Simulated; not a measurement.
# ZrRb2Cl5Be, PBE: a self-consistent calculation at fixed positions

Program: an electronic-structure code (development build), plane waves with its own PAW datasets. The cell is a crystal's, with a point defect. It was generated, and needn't be a real material.

## Input

Lengths are in Å, energies in eV and positions fractional. Keys for the starting density, mixing and convergence are left out.

```yaml
crystal:
  lattice:
    - [-0.004504, 5.070757, 5.088219]
    - [5.050046, 0.020879, 5.062836]
    - [5.069627, 5.064955, 0.001298]
  atoms:
    - { symbol: Zr, position: [0.002151, 0.99292, 0.995862] }
    - { symbol: Rb, position: [0.226272, 0.272699, 0.241151] }
    - { symbol: Rb, position: [0.743023, 0.746813, 0.756719] }
    - { symbol: Cl, position: [0.768661, 0.241331, 0.227667] }
    - { symbol: Cl, position: [0.253581, 0.754308, 0.233417] }
    - { symbol: Cl, position: [0.250464, 0.783038, 0.73824] }
    - { symbol: Be, position: [0.754046, 0.228485, 0.769671] }
    - { symbol: Cl, position: [0.234756, 0.243527, 0.763969] }
    - { symbol: Cl, position: [0.769961, 0.757197, 0.225112] }
kpoints:
  mp_grid: { grid: [3, 3, 3], shift: [0.5, 0.5, 0.5] }
magnetization:
  spin_polarized: false
scf:
  occupations: { method: fermi_dirac }
hamiltonian:
  pseudopotentials: { kind: paw }
  xc: pbe
total_charge: -2
basis:
  ecutwfc: 420
```

## Result

- Free energy: -16207.8226 eV per cell, -1800.8692 eV per atom (its zero depends on the PAW datasets)
- Energy extrapolated to zero smearing: -16207.7307 eV per cell
- Valence electrons: 69
- k-points at the start of the run: 14
- Spin: not polarised

Electrons near each atom are the smooth valence density's integral over a sphere (radii in Å: Zr 1.40, Rb 1.40, Cl 1.28, Be 1.31). The spheres may overlap, only waves up to 11 Å⁻¹ are summed, and the values aren't ionic charges.

| Atom | Electrons |
|---|---|
| Zr 1 | 10.50 |
| Rb 2 | 7.49 |
| Rb 3 | 7.48 |
| Cl 4 | 6.33 |
| Cl 5 | 6.32 |
| Cl 6 | 6.35 |
| Be 7 | 1.57 |
| Cl 8 | 6.32 |
| Cl 9 | 6.35 |

Long-wave Fourier components of the smooth valence density, as its integral over the cell times exp(-iG·r), in electrons:

| h k l | d, Å | Re | Im |
|---|---|---|---|
| 1 0 0 | 5.862 | 12.3 | -4.38 |
| 1 1 1 | 5.855 | 11.4 | -3.76 |
| 0 0 1 | 5.853 | 13.0 | -3.87 |
| 0 1 0 | 5.823 | 10.9 | 4.61 |
| 1 1 0 | 5.075 | 3.16 | -1.65 |
| 0 1 1 | 5.062 | 3.27 | 1.83 |
| 1 0 1 | 5.057 | 11.4 | -0.58 |
| 1 0 -1 | 3.592 | 5.18 | 2.04 |
| 2 1 1 | 3.592 | 11.9 | 0.96 |
| 1 1 2 | 3.583 | 12.0 | 0.44 |
| 1 2 1 | 3.575 | 5.07 | 1.53 |
| 0 1 -1 | 3.573 | 11.9 | -1.62 |
| 1 -1 0 | 3.572 | 11.9 | 1.20 |
| 2 1 0 | 3.066 | 3.65 | -3.00 |

This state isn't known to be the ground state.
